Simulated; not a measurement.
# In2Hg2, PBE: a self-consistent calculation at fixed positions

Program: an electronic-structure code (development build), plane waves with its own PAW datasets. The cell is strained, with displaced atoms. It was generated, and needn't be a real material.

## Input

Lengths are in Å, energies in eV and positions fractional. Keys for the starting density, mixing and convergence are left out.

```yaml
crystal:
  lattice:
    - [3.52821, 2.021523, -4.242562]
    - [-1.76699, 3.045346, 0.003838]
    - [1.765141, 1.019424, 4.247539]
  atoms:
    - { symbol: In, position: [0.999101, 0.497807, 0.497303] }
    - { symbol: In, position: [0.502323, 0.009969, 0.998867] }
    - { symbol: Hg, position: [0.00333, 0.979062, 0.99365] }
    - { symbol: Hg, position: [0.504688, 0.51027, 0.496484] }
kpoints:
  mp_grid: { grid: [3, 5, 4], shift: [0.0, 0.0, 0.5] }
magnetization:
  spin_polarized: false
scf:
  occupations: { method: fermi_dirac, width: 0.0513 }
  lower_state_search: "off"
hamiltonian:
  pseudopotentials: { kind: paw }
  xc: pbe
basis:
  ecutwfc: 420
```

## Result

- Free energy: -38822.0599 eV per cell, -9705.5150 eV per atom (its zero depends on the PAW datasets)
- Energy extrapolated to zero smearing: -38822.0492 eV per cell
- Valence electrons: 66
- k-points at the start of the run: 30
- Spin: not polarised

Electrons near each atom are the smooth valence density's integral over a sphere (radii in Å: In 1.40, Hg 1.40). The spheres may overlap, only waves up to 11 Å⁻¹ are summed, and the values aren't ionic charges.

| Atom | Electrons |
|---|---|
| In 1 | 11.46 |
| In 2 | 11.46 |
| Hg 3 | 18.66 |
| Hg 4 | 18.66 |

Long-wave Fourier components of the smooth valence density, as its integral over the cell times exp(-iG·r), in electrons:

| h k l | d, Å | Re | Im |
|---|---|---|---|
| 1 0 0 | 5.502 | 0.00 | 0.36 |
| 0 0 1 | 4.411 | -0.01 | 0.19 |
| 1 0 -1 | 4.246 | 11.9 | -1.43 |
| 0 1 0 | 3.521 | -0.11 | 2.10 |
| 1 -1 0 | 2.972 | 9.69 | -1.75 |
| 1 0 1 | 2.969 | 9.85 | 0.03 |
| 1 1 0 | 2.959 | 9.69 | 0.64 |
| 2 0 -1 | 2.821 | 0.00 | -0.23 |
| 0 1 -1 | 2.754 | 36.9 | -0.45 |
| 2 0 0 | 2.751 | 36.9 | -1.29 |
| 0 1 1 | 2.749 | 36.8 | 1.31 |
| 1 -1 -1 | 2.713 | -0.21 | -2.78 |
| 1 1 -1 | 2.707 | 0.07 | 2.72 |
| 1 0 -2 | 2.352 | -0.02 | -0.26 |

This state isn't known to be the ground state.
